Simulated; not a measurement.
# Cu6Pr2Ge3, a composed functional: a self-consistent calculation at fixed positions

Program: an electronic-structure code (development build), plane waves with its own PAW datasets. The cell is a known structure type with other elements put in, at an estimated volume. It was generated, and needn't be a real material.

## Input

Lengths are in Å, energies in eV and positions fractional. Keys for the starting density, mixing and convergence are left out.

```yaml
crystal:
  lattice:
    - [7.61646174, 0.0, 0.0]
    - [-3.80823137, 6.59605023, 0.0]
    - [0.0, 0.0, 4.07029673]
  atoms:
    - { symbol: Cu, position: [0.1897, 0.0, 0.0] }
    - { symbol: Cu, position: [0.8103, 0.8103, 0.0] }
    - { symbol: Cu, position: [0.0, 0.1897, 0.0] }
    - { symbol: Pr, position: [0.3333, 0.6667, 0.0] }
    - { symbol: Pr, position: [0.6667, 0.3333, 0.0] }
    - { symbol: Ge, position: [0.3827, 0.0, 0.5] }
    - { symbol: Ge, position: [0.6173, 0.6173, 0.5] }
    - { symbol: Ge, position: [0.0, 0.3827, 0.5] }
    - { symbol: Cu, position: [0.7112, 0.0, 0.5] }
    - { symbol: Cu, position: [0.2888, 0.2888, 0.5] }
    - { symbol: Cu, position: [0.0, 0.7112, 0.5] }
kpoints:
  mp_grid: { grid: [3, 3, 5], shift: [0.0, 0.0, 0.5] }
magnetization:
  spin_polarized: false
scf:
  occupations: { method: fermi_dirac }
  lower_state_search: "off"
hamiltonian:
  pseudopotentials: { kind: paw }
  xc:
    exchange: { pbe: { weight: 1.0, kappa: 0.735, mu: 0.1262 } }
    correlation: lyp
basis:
  ecutwfc: 420
```

## Result

- Free energy: -65908.5247 eV per cell, -5991.6841 eV per atom (its zero depends on the PAW datasets)
- Energy extrapolated to zero smearing: -65908.0464 eV per cell
- Valence electrons: 182
- k-points at the start of the run: 12
- Spin: not polarised

Electrons near each atom are the smooth valence density's integral over a sphere (radii in Å: Cu 1.40, Pr 1.40, Ge 1.40). The spheres may overlap, only waves up to 11 Å⁻¹ are summed, and the values aren't ionic charges.

| Atom | Electrons |
|---|---|
| Cu 1 | 18.57 |
| Cu 2 | 18.56 |
| Cu 3 | 18.57 |
| Pr 4 | 10.39 |
| Pr 5 | 10.39 |
| Ge 6 | 13.13 |
| Ge 7 | 13.13 |
| Ge 8 | 13.13 |
| Cu 9 | 18.44 |
| Cu 10 | 18.44 |
| Cu 11 | 18.44 |

Long-wave Fourier components of the smooth valence density, as its integral over the cell times exp(-iG·r), in electrons:

| h k l | d, Å | Re | Im |
|---|---|---|---|
| 0 1 0 | 6.596 | 23.6 | 0.00 |
| 1 0 0 | 6.596 | 23.6 | 0.00 |
| 1 -1 0 | 6.596 | 23.5 | 0.00 |
| 0 0 1 | 4.070 | -17.9 | 0.00 |
| 1 1 0 | 3.808 | -21.9 | -5.84 |
| 1 -2 0 | 3.808 | -21.9 | -5.84 |
| 2 -1 0 | 3.808 | -21.9 | 5.84 |
| 0 1 1 | 3.464 | 17.3 | 0.00 |
| 0 1 -1 | 3.464 | 17.3 | 0.00 |
| 1 0 1 | 3.464 | 17.3 | 0.00 |
| 1 0 -1 | 3.464 | 17.3 | 0.00 |
| 1 -1 1 | 3.464 | 17.3 | 0.00 |
| 1 -1 -1 | 3.464 | 17.3 | 0.00 |
| 0 2 0 | 3.298 | -12.6 | 0.00 |

This state isn't known to be the ground state.
